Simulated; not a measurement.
# Sr2Pd2Bi2, a composed functional: a self-consistent calculation at fixed positions

Program: an electronic-structure code (development build), plane waves with its own PAW datasets. The cell is a known structure type with other elements put in, at an estimated volume. It was generated, and needn't be a real material.

## Input

Lengths are in Å, energies in eV and positions fractional. Keys for the starting density, mixing and convergence are left out.

```yaml
crystal:
  lattice:
    - [2.35212, 4.073989, 0.0]
    - [-2.35212, 4.073989, 0.0]
    - [0.0, 0.0, 8.512761]
  atoms:
    - { symbol: Sr, position: [0.3333, 0.3334, 0.25] }
    - { symbol: Sr, position: [0.6666, 0.6667, 0.75] }
    - { symbol: Pd, position: [0.0, 0.0, 0.0], spin: 1.0 }
    - { symbol: Pd, position: [0.0, 0.0, 0.5], spin: -1.0 }
    - { symbol: Bi, position: [0.3333, 0.3334, 0.75] }
    - { symbol: Bi, position: [0.6666, 0.6667, 0.25] }
kpoints:
  mp_grid: { grid: [3, 3, 1], shift: [0, 0, 0] }
magnetization:
  spin_polarized: true
scf:
  occupations: { method: gaussian, width: 0.0113 }
hamiltonian:
  pseudopotentials: { kind: paw }
  xc:
    exchange: pbe
    correlation: pbe
    exx: { coeff: 0.492, omega: 0.292 }
basis:
  ecutwfc: 420
```

## Result

The hybrid ran on the mesh above. Its free energy and density were then corrected to a 5×5×2 mesh, by adding the change that a PBE run showed between the two meshes.

- Free energy: -45859.1551 eV per cell, -7643.1925 eV per atom (its zero depends on the PAW datasets)
- Valence electrons: 86
- k-points at the start of the run: 4
- Spin: collinear
- Total spin moment of the cell: about -0.3 μB

Electrons near each atom are the smooth valence density's integral over a sphere (radii in Å: Sr 1.40, Pd 1.40, Bi 1.40). The spheres may overlap, only waves up to 11 Å⁻¹ are summed, and the values aren't ionic charges. The spin moments are the program's own, from other spheres that don't overlap.

| Atom | Electrons | Spin moment, μB |
|---|---|---|
| Sr 1 | 8.32 | -0.01 |
| Sr 2 | 8.32 | -0.01 |
| Pd 3 | 17.11 | -0.13 |
| Pd 4 | 17.11 | -0.13 |
| Bi 5 | 13.11 | -0.08 |
| Bi 6 | 13.11 | -0.08 |

Long-wave Fourier components of the smooth valence density, as its integral over the cell times exp(-iG·r), in electrons:

| h k l | d, Å | Re | Im |
|---|---|---|---|
| 0 0 2 | 4.256 | -5.46 | 0.00 |
| 0 1 0 | 4.074 | 11.9 | 0.01 |
| 1 0 0 | 4.074 | 11.9 | -0.01 |
| 1 1 0 | 4.074 | 11.9 | 0.00 |
| 0 1 1 | 3.675 | 6.85 | 0.00 |
| 0 1 -1 | 3.675 | -6.85 | 0.00 |
| 1 0 1 | 3.675 | 6.85 | 0.00 |
| 1 0 -1 | 3.675 | -6.85 | 0.00 |
| 1 1 1 | 3.675 | -6.86 | 0.00 |
| 1 1 -1 | 3.675 | 6.86 | 0.00 |
| 0 1 2 | 2.943 | 35.4 | 0.00 |
| 0 1 -2 | 2.943 | 35.4 | 0.00 |
| 1 0 2 | 2.943 | 35.4 | 0.00 |
| 1 0 -2 | 2.943 | 35.4 | 0.00 |

This state isn't known to be the ground state.
